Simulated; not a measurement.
# Cl10Li2Tm4, PBE: a self-consistent calculation at fixed positions

Program: an electronic-structure code (development build), plane waves with its own PAW datasets. The cell is strained, with displaced atoms. It was generated, and needn't be a real material.

## Input

Lengths are in Å, energies in eV and positions fractional. Keys for the starting density, mixing and convergence are left out.

```yaml
crystal:
  lattice:
    - [-0.120246, 6.378571, -0.010703]
    - [7.950676, -3.330549, -0.187124]
    - [0.891673, -0.00105, -7.101272]
  atoms:
    - { symbol: Cl, position: [0.296662, 0.421632, 0.653572] }
    - { symbol: Cl, position: [0.829123, 0.544637, 0.82054] }
    - { symbol: Cl, position: [0.697445, 0.546547, 0.322241] }
    - { symbol: Cl, position: [0.182436, 0.444485, 0.1673] }
    - { symbol: Cl, position: [0.516846, 0.821148, 0.941192] }
    - { symbol: Cl, position: [0.665928, 0.148029, 0.560405] }
    - { symbol: Cl, position: [0.469992, 0.178647, 0.081734] }
    - { symbol: Cl, position: [0.273748, 0.809573, 0.402533] }
    - { symbol: Cl, position: [0.029697, 0.019314, 0.726444] }
    - { symbol: Cl, position: [0.942736, 0.011969, 0.251467] }
    - { symbol: Li, position: [0.532232, 0.502474, 0.992375] }
    - { symbol: Li, position: [0.004054, 0.52253, 0.50088] }
    - { symbol: Tm, position: [0.634995, 0.783313, 0.551495] }
    - { symbol: Tm, position: [0.909115, 0.241804, 0.901101] }
    - { symbol: Tm, position: [0.324701, 0.233682, 0.411239] }
    - { symbol: Tm, position: [0.109843, 0.785436, 0.080887] }
kpoints:
  mp_grid: { grid: [3, 3, 3], shift: [0.0, 0.5, 0.0] }
magnetization:
  spin_polarized: false
scf:
  occupations: { method: fermi_dirac }
  lower_state_search: "off"
hamiltonian:
  pseudopotentials: { kind: paw }
  xc: pbe
basis:
  ecutwfc: 420
```

## Result

- Free energy: -62882.9078 eV per cell, -3930.1817 eV per atom (its zero depends on the PAW datasets)
- Energy extrapolated to zero smearing: -62882.1941 eV per cell
- Valence electrons: 168
- k-points at the start of the run: 14
- Spin: not polarised

Electrons near each atom are the smooth valence density's integral over a sphere (radii in Å: Cl 1.28, Li 1.40, Tm 1.40). The spheres may overlap, only waves up to 11 Å⁻¹ are summed, and the values aren't ionic charges.

| Atom | Electrons |
|---|---|
| Cl 1 | 6.31 |
| Cl 2 | 6.29 |
| Cl 3 | 6.29 |
| Cl 4 | 6.28 |
| Cl 5 | 6.25 |
| Cl 6 | 6.25 |
| Cl 7 | 6.26 |
| Cl 8 | 6.34 |
| Cl 9 | 6.27 |
| Cl 10 | 6.27 |
| Li 11 | 2.96 |
| Li 12 | 2.70 |
| Tm 13 | 20.86 |
| Tm 14 | 20.84 |
| Tm 15 | 20.94 |
| Tm 16 | 20.89 |

Long-wave Fourier components of the smooth valence density, as its integral over the cell times exp(-iG·r), in electrons:

| h k l | d, Å | Re | Im |
|---|---|---|---|
| 0 1 0 | 7.801 | 7.81 | -2.53 |
| 0 0 1 | 7.077 | -3.43 | -4.75 |
| 1 -1 0 | 5.980 | 11.9 | 4.90 |
| 1 0 0 | 5.827 | 7.42 | -4.90 |
| 0 1 1 | 5.679 | 3.47 | -1.51 |
| 0 1 -1 | 4.892 | -7.40 | 0.94 |
| 1 -1 -1 | 4.691 | -5.34 | -1.50 |
| 1 0 1 | 4.637 | 9.53 | 2.85 |
| 1 -1 1 | 4.454 | -61.6 | -11.4 |
| 1 0 -1 | 4.372 | 63.8 | -4.30 |
| 1 -2 0 | 4.105 | -5.92 | 8.97 |
| 1 1 0 | 3.959 | -5.35 | -4.46 |
| 0 2 0 | 3.901 | -51.4 | 7.55 |
| 1 -2 -1 | 3.742 | -57.4 | -7.07 |

This state isn't known to be the ground state.
